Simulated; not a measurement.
# Mo2As4, r2SCAN +U: a self-consistent calculation at fixed positions

Program: an electronic-structure code (development build), plane waves with its own PAW datasets. The cell is strained, with displaced atoms. It was generated, and needn't be a real material.

## Input

Lengths are in Å, energies in eV and positions fractional. Keys for the starting density, mixing and convergence are left out.

```yaml
crystal:
  lattice:
    - [-0.013534, 3.364985, 0.01259]
    - [4.619432, -1.701085, -0.033413]
    - [-0.730202, 1.659904, -6.885128]
  atoms:
    - { symbol: Mo, position: [0.786591, 0.403596, 0.728955] }
    - { symbol: Mo, position: [0.096998, 0.630414, 0.321595] }
    - { symbol: As, position: [0.174268, 0.272961, 0.948756] }
    - { symbol: As, position: [0.837831, 0.748428, 0.038029] }
    - { symbol: As, position: [0.583185, 0.796476, 0.610546] }
    - { symbol: As, position: [0.402298, 0.195178, 0.379875] }
kpoints:
  mp_grid: { grid: [6, 4, 3], shift: [0.0, 0.5, 0.0] }
magnetization:
  spin_polarized: false
scf:
  occupations: { method: fermi_dirac }
  lower_state_search: "off"
hamiltonian:
  pseudopotentials: { kind: paw }
  xc: r2scan
  hubbard:
    projectors: all-electron-ortho-atomic
    sites: [{ species: As, l: p, u_eff: 7.9 }]
basis:
  ecutwfc: 500
```

## Result

- Free energy: -29370.8218 eV per cell, -4895.1370 eV per atom (its zero depends on the PAW datasets)
- Energy extrapolated to zero smearing: -29370.7819 eV per cell
- Valence electrons: 88
- k-points at the start of the run: 36
- Spin: not polarised

Electrons near each atom are the smooth valence density's integral over a sphere (radii in Å: Mo 1.40, As 1.40). The spheres may overlap, only waves up to 11 Å⁻¹ are summed, and the values aren't ionic charges.

| Atom | Electrons |
|---|---|
| Mo 1 | 12.85 |
| Mo 2 | 12.61 |
| As 3 | 14.46 |
| As 4 | 14.22 |
| As 5 | 14.25 |
| As 6 | 14.12 |

Eigenvalues of the Hubbard occupation matrices (for one spin):

- As 3 4p: 0.43 0.58 0.66
- As 4 4p: 0.44 0.55 0.69
- As 5 4p: 0.54 0.56 0.65
- As 6 4p: 0.52 0.56 0.63

Long-wave Fourier components of the smooth valence density, as the integral over the cell of the density times exp(-iG·r), in electrons:

| h k l | d, Å | Re | Im |
|---|---|---|---|
| 0 0 1 | 6.895 | -1.18 | 1.63 |
| 0 1 0 | 4.590 | -10.1 | 2.02 |
| 0 1 -1 | 4.008 | -6.88 | 0.41 |
| 0 1 1 | 3.658 | 0.01 | -5.35 |
| 0 0 2 | 3.448 | 7.07 | 6.30 |
| 1 -1 1 | 3.106 | 4.16 | 2.67 |
| 1 0 0 | 3.099 | 1.10 | 2.11 |
| 1 -1 0 | 3.070 | 8.44 | -6.37 |
| 1 0 1 | 3.045 | 5.45 | -2.65 |
| 0 1 -2 | 2.897 | -15.0 | 5.50 |
| 1 0 -1 | 2.650 | 29.7 | 4.29 |
| 1 -1 2 | 2.642 | 34.3 | 3.66 |
| 0 1 2 | 2.635 | 29.8 | 0.13 |
| 1 -1 -1 | 2.576 | 25.5 | -0.11 |

This state isn't known to be the ground state.
